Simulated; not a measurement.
# Mo6Se8Eu, a composed functional: a self-consistent calculation at fixed positions

Program: an electronic-structure code (development build), plane waves with its own PAW datasets. The cell is a known structure type with other elements put in, at an estimated volume. It was generated, and needn't be a real material.

## Input

Lengths are in Å, energies in eV and positions fractional. Keys for the starting density, mixing and convergence are left out.

```yaml
crystal:
  lattice:
    - [6.754674, 0.0, 0.0]
    - [0.088492, 6.86977, 0.0]
    - [0.219094, 0.086033, 6.838154]
  atoms:
    - { symbol: Mo, position: [0.5628, 0.2271, 0.4171] }
    - { symbol: Mo, position: [0.4372, 0.7729, 0.5829] }
    - { symbol: Se, position: [0.7398, 0.3693, 0.1312] }
    - { symbol: Se, position: [0.2602, 0.6307, 0.8688] }
    - { symbol: Se, position: [0.132, 0.7483, 0.3691] }
    - { symbol: Se, position: [0.868, 0.2517, 0.6309] }
    - { symbol: Se, position: [0.373, 0.1227, 0.7398] }
    - { symbol: Se, position: [0.627, 0.8773, 0.2602] }
    - { symbol: Se, position: [0.2377, 0.2367, 0.2377] }
    - { symbol: Se, position: [0.7623, 0.7633, 0.7623] }
    - { symbol: Mo, position: [0.4171, 0.5628, 0.2271] }
    - { symbol: Mo, position: [0.5829, 0.4372, 0.7729] }
    - { symbol: Eu, position: [0.0, 0.0, 0.0] }
    - { symbol: Mo, position: [0.2271, 0.4171, 0.5628] }
    - { symbol: Mo, position: [0.7729, 0.5829, 0.4372] }
kpoints:
  mp_grid: { grid: [3, 3, 3], shift: [0.0, 0.0, 0.5] }
magnetization:
  spin_polarized: false
scf:
  occupations: { method: fermi_dirac }
  lower_state_search: "off"
hamiltonian:
  pseudopotentials: { kind: paw }
  xc: { exchange: { b88: 0.76, pbe: 0.24 }, correlation: lyp }
total_charge: -2
basis:
  ecutwfc: 420
```

## Result

- Free energy: -82369.4325 eV per cell, -5491.2955 eV per atom (its zero depends on the PAW datasets)
- Energy extrapolated to zero smearing: -82369.2049 eV per cell
- Valence electrons: 231
- k-points at the start of the run: 14
- Spin: not polarised

Electrons near each atom are the smooth valence density's integral over a sphere (radii in Å: Mo 1.40, Se 1.40, Eu 1.40). The spheres may overlap, only waves up to 11 Å⁻¹ are summed, and the values aren't ionic charges.

| Atom | Electrons |
|---|---|
| Mo 1 | 12.95 |
| Mo 2 | 12.95 |
| Se 3 | 15.37 |
| Se 4 | 15.37 |
| Se 5 | 15.34 |
| Se 6 | 15.34 |
| Se 7 | 15.32 |
| Se 8 | 15.32 |
| Se 9 | 15.35 |
| Se 10 | 15.35 |
| Mo 11 | 12.92 |
| Mo 12 | 12.92 |
| Eu 13 | 14.87 |
| Mo 14 | 12.87 |
| Mo 15 | 12.87 |

Long-wave Fourier components of the smooth valence density, as its integral over the cell times exp(-iG·r), in electrons:

| h k l | d, Å | Re | Im |
|---|---|---|---|
| 0 1 0 | 6.869 | -22.7 | 0.00 |
| 0 0 1 | 6.838 | -25.5 | 0.00 |
| 1 0 0 | 6.751 | -26.1 | 0.00 |
| 1 0 1 | 4.883 | 12.2 | 0.00 |
| 0 1 1 | 4.877 | 10.6 | 0.00 |
| 1 1 0 | 4.845 | 13.7 | 0.00 |
| 0 1 -1 | 4.816 | 12.8 | 0.00 |
| 1 -1 0 | 4.785 | 11.6 | 0.00 |
| 1 0 -1 | 4.729 | 13.4 | 0.00 |
| 1 1 1 | 4.014 | 25.3 | 0.00 |
| 1 -1 1 | 3.946 | 17.5 | 0.00 |
| 1 1 -1 | 3.896 | 18.0 | 0.00 |
| 1 -1 -1 | 3.895 | 18.9 | 0.00 |
| 0 2 0 | 3.435 | -32.8 | 0.00 |

This state isn't known to be the ground state.
